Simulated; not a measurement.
# Ir2YSi2, r2SCAN: a self-consistent calculation at fixed positions

Program: an electronic-structure code (development build), plane waves with its own PAW datasets. The cell is a known structure type with other elements put in, at an estimated volume. It was generated, and needn't be a real material.

## Input

Lengths are in Å, energies in eV and positions fractional. Keys for the starting density, mixing and convergence are left out.

```yaml
crystal:
  lattice:
    - [0.0, 4.002667, 0.0]
    - [4.002667, 0.0, 0.0]
    - [2.001333, 2.001333, -4.924981]
  atoms:
    - { symbol: Ir, position: [0.75, 0.25, 0.5] }
    - { symbol: Ir, position: [0.25, 0.75, 0.5] }
    - { symbol: "Y", position: [0.0, 0.0, 0.0] }
    - { symbol: Si, position: [0.375, 0.375, 0.25] }
    - { symbol: Si, position: [0.625, 0.625, 0.75] }
kpoints:
  mp_grid: { grid: [5, 5, 4], shift: [0.5, 0.5, 0.0] }
magnetization:
  spin_polarized: false
scf:
  occupations: { method: fermi_dirac }
  lower_state_search: "off"
hamiltonian:
  pseudopotentials: { kind: paw }
  xc: r2scan
basis:
  ecutwfc: 500
```

## Result

- Free energy: -29041.1099 eV per cell, -5808.2220 eV per atom (its zero depends on the PAW datasets)
- Energy extrapolated to zero smearing: -29041.0855 eV per cell
- Valence electrons: 53
- k-points at the start of the run: 33
- Spin: not polarised

Electrons near each atom are the smooth valence density's integral over a sphere (radii in Å: Ir 1.40, Y 1.40, Si 1.40). The spheres may overlap, only waves up to 11 Å⁻¹ are summed, and the values aren't ionic charges.

| Atom | Electrons |
|---|---|
| Ir 1 | 16.49 |
| Ir 2 | 16.49 |
| Y 3 | 8.90 |
| Si 4 | 4.28 |
| Si 5 | 4.28 |

Long-wave Fourier components of the smooth valence density, as its integral over the cell times exp(-iG·r), in electrons:

| h k l | d, Å | Re | Im |
|---|---|---|---|
| 0 0 1 | 4.925 | -19.6 | 0.00 |
| 0 1 0 | 3.708 | 4.02 | 0.00 |
| 0 1 1 | 3.708 | 4.02 | 0.00 |
| 1 0 0 | 3.708 | 4.02 | 0.00 |
| 1 0 1 | 3.708 | 4.02 | 0.00 |
| 1 -1 0 | 2.830 | -12.2 | 0.00 |
| 1 1 1 | 2.830 | -12.2 | 0.00 |
| 0 1 2 | 2.538 | 5.05 | 0.00 |
| 0 1 -1 | 2.538 | 5.05 | 0.00 |
| 1 0 2 | 2.538 | 5.05 | 0.00 |
| 1 0 -1 | 2.538 | 5.05 | 0.00 |
| 0 0 2 | 2.462 | 18.7 | 0.00 |
| 1 1 2 | 2.454 | 19.7 | 0.00 |
| 1 -1 1 | 2.454 | 19.7 | 0.00 |

This state isn't known to be the ground state.
